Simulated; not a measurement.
# S2CrCu, LDA: a self-consistent calculation at fixed positions

Program: an electronic-structure code (development build), plane waves with its own PAW datasets. The cell is strained, with displaced atoms. It was generated, and needn't be a real material.

## Input

Lengths are in Å, energies in eV and positions fractional. Keys for the starting density, mixing and convergence are left out.

```yaml
crystal:
  lattice:
    - [1.596843, 2.961891, -0.150043]
    - [-1.8103, 3.08513, -0.118678]
    - [-1.795645, 0.789995, 6.051844]
  atoms:
    - { symbol: S, position: [0.262487, 0.474551, 0.775889] }
    - { symbol: Cr, position: [0.846753, 0.270647, 0.578485], spin: 3, spin_axis: [0.15727, -0.73707, 0.65726] }
    - { symbol: S, position: [0.132059, 0.734638, 0.402035] }
    - { symbol: Cu, position: [0.011404, 0.990536, 0.004226], spin: 1, spin_axis: [0.30353, 0.08284, 0.94921] }
kpoints:
  mp_grid: { grid: [6, 6, 3], shift: [0.0, 0.5, 0.0] }
magnetization:
  noncollinear: true
  spin_orbit: false
scf:
  occupations: { method: fermi_dirac }
hamiltonian:
  pseudopotentials: { kind: paw }
  xc: lda
basis:
  ecutwfc: 420
```

## Result

- Free energy: -11618.1372 eV per cell, -2904.5343 eV per atom (its zero depends on the PAW datasets)
- Energy extrapolated to zero smearing: -11618.0971 eV per cell
- Valence electrons: 45
- k-points at the start of the run: 54
- Spin: spinor wavefunctions, with every site's spin moment under 0.01 μB

Electrons near each atom are the smooth valence density's integral over a sphere (radii in Å: S 1.32, Cr 1.40, Cu 1.40). The spheres may overlap, only waves up to 11 Å⁻¹ are summed, and the values aren't ionic charges.

| Atom | Electrons |
|---|---|
| S 1 | 5.71 |
| Cr 2 | 14.19 |
| S 3 | 5.70 |
| Cu 4 | 18.53 |

Long-wave Fourier components of the smooth valence density, as the integral over the cell of the density times exp(-iG·r), in electrons:

| h k l | d, Å | Re | Im |
|---|---|---|---|
| 0 0 1 | 6.061 | 3.42 | 7.39 |
| 0 0 2 | 3.031 | 18.2 | -5.34 |
| 1 1 0 | 3.012 | 23.1 | -1.99 |
| 0 1 1 | 3.002 | 21.8 | 3.59 |
| 0 1 0 | 2.920 | 10.5 | -6.28 |
| 1 0 0 | 2.809 | 20.6 | 2.47 |
| 1 0 -1 | 2.790 | 10.5 | -7.51 |
| 1 1 1 | 2.781 | 8.53 | 5.87 |
| 1 1 -1 | 2.621 | 5.29 | 2.29 |
| 0 1 2 | 2.507 | 5.92 | -3.34 |
| 0 1 -1 | 2.370 | 8.78 | 8.49 |
| 1 0 1 | 2.361 | 5.80 | -4.79 |
| 1 0 -2 | 2.327 | 8.78 | 7.03 |
| 1 1 2 | 2.221 | 10.3 | -8.11 |

This state isn't known to be the ground state.
